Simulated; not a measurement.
# Pr2Lu2Se6, PBE: a self-consistent calculation at fixed positions

Program: an electronic-structure code (development build), plane waves with its own PAW datasets. The cell matches entry 4338939 of the Crystallography Open Database, at 1.039 times its volume per atom.

## Input

Lengths are in Å, energies in eV and positions fractional. Keys for the starting density, mixing and convergence are left out.

```yaml
crystal:
  lattice:
    - [2.02806286, 6.58062142, 0.0]
    - [2.02806286, -6.58062142, 0.0]
    - [0.0, 0.0, -9.99043249]
  atoms:
    - { symbol: Pr, position: [0.74823, 0.25177, 0.75], spin: 2.0 }
    - { symbol: Pr, position: [0.25177, 0.74823, 0.25], spin: 2.0 }
    - { symbol: Lu, position: [0.0, 0.0, 0.0], spin: 0.0 }
    - { symbol: Lu, position: [0.0, 0.0, 0.5], spin: 0.0 }
    - { symbol: Se, position: [0.35622, 0.64378, 0.93766], spin: 0.0 }
    - { symbol: Se, position: [0.64378, 0.35622, 0.43766], spin: 0.0 }
    - { symbol: Se, position: [0.64378, 0.35622, 0.06234], spin: 0.0 }
    - { symbol: Se, position: [0.35622, 0.64378, 0.56234], spin: 0.0 }
    - { symbol: Se, position: [0.08646, 0.91354, 0.75], spin: 0.0 }
    - { symbol: Se, position: [0.91354, 0.08646, 0.25], spin: 0.0 }
kpoints:
  mp_grid: { grid: [5, 5, 2], shift: [0.0, 0.0, 0.5] }
magnetization:
  spin_polarized: true
scf:
  occupations: { method: fermi_dirac }
hamiltonian:
  pseudopotentials: { kind: paw }
  xc: pbe
basis:
  ecutwfc: 420
```

## Result

- Free energy: -76167.0049 eV per cell, -7616.7005 eV per atom (its zero depends on the PAW datasets)
- Energy extrapolated to zero smearing: -76166.8229 eV per cell
- Valence electrons: 172
- k-points at the start of the run: 25 (the crystal's symmetry wasn't imposed)
- Spin: collinear
- Total spin moment of the cell: about 4.0 μB

Electrons near each atom are the smooth valence density's integral over a sphere (radii in Å: Pr 1.40, Lu 1.40, Se 1.40). The spheres may overlap, only waves up to 11 Å⁻¹ are summed, and the values aren't ionic charges. The spin moments are the program's own, from other spheres that don't overlap.

| Atom | Electrons | Spin moment, μB |
|---|---|---|
| Pr 1 | 10.32 | 2.04 |
| Pr 2 | 10.32 | 2.04 |
| Lu 3 | 22.79 | 0.00 |
| Lu 4 | 22.79 | 0.00 |
| Se 5 | 15.07 | -0.03 |
| Se 6 | 15.07 | -0.03 |
| Se 7 | 15.07 | -0.03 |
| Se 8 | 15.07 | -0.03 |
| Se 9 | 15.18 | -0.04 |
| Se 10 | 15.18 | -0.04 |

Long-wave Fourier components of the smooth valence density, as its integral over the cell times exp(-iG·r), in electrons:

| h k l | d, Å | Re | Im |
|---|---|---|---|
| 1 -1 0 | 6.581 | 24.2 | 0.00 |
| 1 -1 1 | 5.496 | 4.52 | 0.00 |
| 1 -1 -1 | 5.496 | -4.52 | 0.00 |
| 0 0 2 | 4.995 | 35.6 | 0.00 |
| 1 -1 2 | 3.979 | 34.2 | 0.00 |
| 1 -1 -2 | 3.979 | 34.2 | 0.00 |
| 0 1 0 | 3.876 | 28.9 | 0.00 |
| 1 0 0 | 3.876 | 28.9 | 0.00 |
| 0 1 1 | 3.614 | -13.3 | 0.00 |
| 0 1 -1 | 3.614 | 13.3 | 0.00 |
| 1 0 1 | 3.614 | 13.3 | 0.00 |
| 1 0 -1 | 3.614 | -13.3 | 0.00 |
| 2 -2 0 | 3.290 | -5.68 | 0.00 |
| 2 -2 1 | 3.125 | 25.7 | 0.00 |

This state isn't known to be the ground state. An open f shell has many self-consistent states, and a run often ends in a higher one.
